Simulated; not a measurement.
# S8Cu4La4, r2SCAN: a self-consistent calculation at fixed positions

Program: an electronic-structure code (development build), plane waves with its own PAW datasets. The cell is strained, with displaced atoms. It was generated, and needn't be a real material.

## Input

Lengths are in Å, energies in eV and positions fractional. Keys for the starting density, mixing and convergence are left out.

```yaml
crystal:
  lattice:
    - [4.246641, 0.000994, 5.199259]
    - [0.01274, 7.404912, -0.008976]
    - [-4.711517, -0.014396, 5.208627]
  atoms:
    - { symbol: S, position: [0.578229, 0.214968, 0.978924] }
    - { symbol: S, position: [0.400025, 0.746864, 0.523718] }
    - { symbol: S, position: [0.42208, 0.77106, 0.981836] }
    - { symbol: S, position: [0.600643, 0.270804, 0.497065] }
    - { symbol: S, position: [0.097418, 0.382112, 0.217402] }
    - { symbol: S, position: [0.928179, 0.885286, 0.273183] }
    - { symbol: S, position: [0.883826, 0.601159, 0.778165] }
    - { symbol: S, position: [0.093553, 0.118429, 0.728987] }
    - { symbol: Cu, position: [0.907305, 0.147062, 0.055116] }
    - { symbol: Cu, position: [0.083048, 0.657196, 0.439076] }
    - { symbol: Cu, position: [0.114742, 0.850942, 0.929682] }
    - { symbol: Cu, position: [0.900307, 0.353806, 0.570052] }
    - { symbol: La, position: [0.311203, 0.049657, 0.313556] }
    - { symbol: La, position: [0.671107, 0.541028, 0.219792] }
    - { symbol: La, position: [0.68999, 0.954658, 0.705339] }
    - { symbol: La, position: [0.275402, 0.442841, 0.817615] }
kpoints:
  mp_grid: { grid: [3, 3, 3], shift: [0.0, 0.0, 0.5] }
magnetization:
  spin_polarized: false
scf:
  occupations: { method: fermi_dirac, width: 0.1128 }
  lower_state_search: "off"
hamiltonian:
  pseudopotentials: { kind: paw }
  xc: r2scan
basis:
  ecutwfc: 500
```

## Result

- Free energy: -58856.1561 eV per cell, -3678.5098 eV per atom (its zero depends on the PAW datasets)
- Energy extrapolated to zero smearing: -58856.1559 eV per cell
- Valence electrons: 168
- k-points at the start of the run: 14
- Spin: not polarised

Electrons near each atom are the smooth valence density's integral over a sphere (radii in Å: S 1.32, Cu 1.40, La 1.40). The spheres may overlap, only waves up to 11 Å⁻¹ are summed, and the values aren't ionic charges.

| Atom | Electrons |
|---|---|
| S 1 | 5.44 |
| S 2 | 5.44 |
| S 3 | 5.49 |
| S 4 | 5.50 |
| S 5 | 5.38 |
| S 6 | 5.39 |
| S 7 | 5.37 |
| S 8 | 5.44 |
| Cu 9 | 18.46 |
| Cu 10 | 18.47 |
| Cu 11 | 18.51 |
| Cu 12 | 18.62 |
| La 13 | 8.12 |
| La 14 | 8.06 |
| La 15 | 8.17 |
| La 16 | 8.14 |

Long-wave Fourier components of the smooth valence density, as its integral over the cell times exp(-iG·r), in electrons:

| h k l | d, Å | Re | Im |
|---|---|---|---|
| 0 1 0 | 7.405 | 1.56 | -0.61 |
| 0 0 1 | 6.944 | 0.20 | 4.30 |
| 1 0 0 | 6.637 | 45.9 | -1.41 |
| 1 0 1 | 5.204 | -1.03 | -2.41 |
| 0 1 -1 | 5.076 | 27.8 | -2.57 |
| 0 1 1 | 5.055 | 28.6 | -1.13 |
| 1 1 0 | 4.945 | 25.1 | -3.30 |
| 1 -1 0 | 4.940 | -28.3 | -2.22 |
| 1 0 -1 | 4.474 | -0.96 | -4.49 |
| 1 -1 1 | 4.262 | 20.0 | 1.52 |
| 1 1 1 | 4.253 | 25.1 | -1.13 |
| 1 1 -1 | 3.835 | 29.2 | 0.21 |
| 1 -1 -1 | 3.824 | 33.1 | 9.77 |
| 0 2 0 | 3.702 | -13.6 | 1.58 |

This state isn't known to be the ground state.
